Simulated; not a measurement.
# Re2O12Y2Sr4, PBE: a self-consistent calculation at fixed positions

Program: an electronic-structure code (development build), plane waves with its own PAW datasets. The cell is a slab in vacuum. It was generated, and needn't be a real material.

## Input

Lengths are in Å, energies in eV and positions fractional. Keys for the starting density, mixing and convergence are left out.

```yaml
crystal:
  lattice:
    - [5.901893, 0.0, 0.0]
    - [2.941339, 5.07587, 0.0]
    - [0.0, 0.0, 17.85491]
  atoms:
    - { symbol: Re, position: [0.192797, 0.218463, 0.16635] }
    - { symbol: Re, position: [0.514363, 0.565502, 0.439209] }
    - { symbol: O, position: [0.03729, 0.547605, 0.236079] }
    - { symbol: O, position: [0.326686, 0.91357, 0.507585] }
    - { symbol: O, position: [0.524084, 0.047487, 0.236368] }
    - { symbol: O, position: [0.832436, 0.40459, 0.504603] }
    - { symbol: O, position: [0.373998, 0.878826, 0.102314] }
    - { symbol: O, position: [0.682844, 0.223346, 0.37246] }
    - { symbol: O, position: [0.874506, 0.381481, 0.101733] }
    - { symbol: O, position: [0.173281, 0.723565, 0.372142] }
    - { symbol: O, position: [0.367233, 0.378844, 0.103106] }
    - { symbol: O, position: [0.672803, 0.731266, 0.371567] }
    - { symbol: O, position: [0.014063, 0.06354, 0.240096] }
    - { symbol: O, position: [0.324432, 0.412078, 0.505767] }
    - { symbol: "Y", position: [0.541921, 0.546312, 0.03478] }
    - { symbol: "Y", position: [0.84658, 0.884615, 0.303479] }
    - { symbol: Sr, position: [0.522617, 0.538676, 0.23482] }
    - { symbol: Sr, position: [0.825436, 0.900399, 0.509347] }
    - { symbol: Sr, position: [0.859478, 0.87573, 0.101243] }
    - { symbol: Sr, position: [0.189079, 0.212716, 0.372941] }
kpoints:
  mp_grid: { grid: [4, 4, 1], shift: [0.5, 0.5, 0.0] }
magnetization:
  spin_polarized: false
scf:
  occupations: { method: fermi_dirac }
  lower_state_search: "off"
hamiltonian:
  pseudopotentials: { kind: paw }
  xc: pbe
basis:
  ecutwfc: 420
```

## Result

- Free energy: -50432.3547 eV per cell, -2521.6177 eV per atom (its zero depends on the PAW datasets)
- Energy extrapolated to zero smearing: -50432.1806 eV per cell
- Valence electrons: 164
- k-points at the start of the run: 8
- Spin: not polarised

Electrons near each atom are the smooth valence density's integral over a sphere (radii in Å: Re 1.40, O 0.95, Y 1.40, Sr 1.40). The spheres may overlap, only waves up to 11 Å⁻¹ are summed, and the values aren't ionic charges.

| Atom | Electrons |
|---|---|
| Re 1 | 13.72 |
| Re 2 | 13.51 |
| O 3 | 5.67 |
| O 4 | 5.46 |
| O 5 | 5.69 |
| O 6 | 5.51 |
| O 7 | 5.67 |
| O 8 | 5.66 |
| O 9 | 5.70 |
| O 10 | 5.67 |
| O 11 | 5.66 |
| O 12 | 5.70 |
| O 13 | 5.65 |
| O 14 | 5.47 |
| Y 15 | 9.23 |
| Y 16 | 9.79 |
| Sr 17 | 7.95 |
| Sr 18 | 7.88 |
| Sr 19 | 7.95 |
| Sr 20 | 7.94 |

Long-wave Fourier components of the smooth valence density, as its integral over the cell times exp(-iG·r), in electrons:

| h k l | d, Å | Re | Im |
|---|---|---|---|
| 0 0 1 | 17.855 | -21.8 | -93.2 |
| 0 0 2 | 8.928 | 11.1 | -6.21 |
| 0 0 3 | 5.952 | -24.4 | -24.6 |
| 1 0 0 | 5.106 | -10.1 | -0.28 |
| 1 1 0 | 5.098 | 4.53 | -5.83 |
| 0 1 0 | 5.076 | -8.48 | 1.06 |
| 1 0 1 | 4.910 | 0.43 | -6.36 |
| 1 0 -1 | 4.910 | 5.52 | -4.37 |
| 1 1 1 | 4.902 | -7.10 | -0.16 |
| 1 1 -1 | 4.902 | -6.09 | -8.07 |
| 0 1 1 | 4.882 | -3.11 | -9.72 |
| 0 1 -1 | 4.882 | 3.63 | -6.92 |
| 0 0 4 | 4.464 | 3.51 | -3.46 |
| 1 0 2 | 4.433 | -27.6 | -0.84 |

This state isn't known to be the ground state.
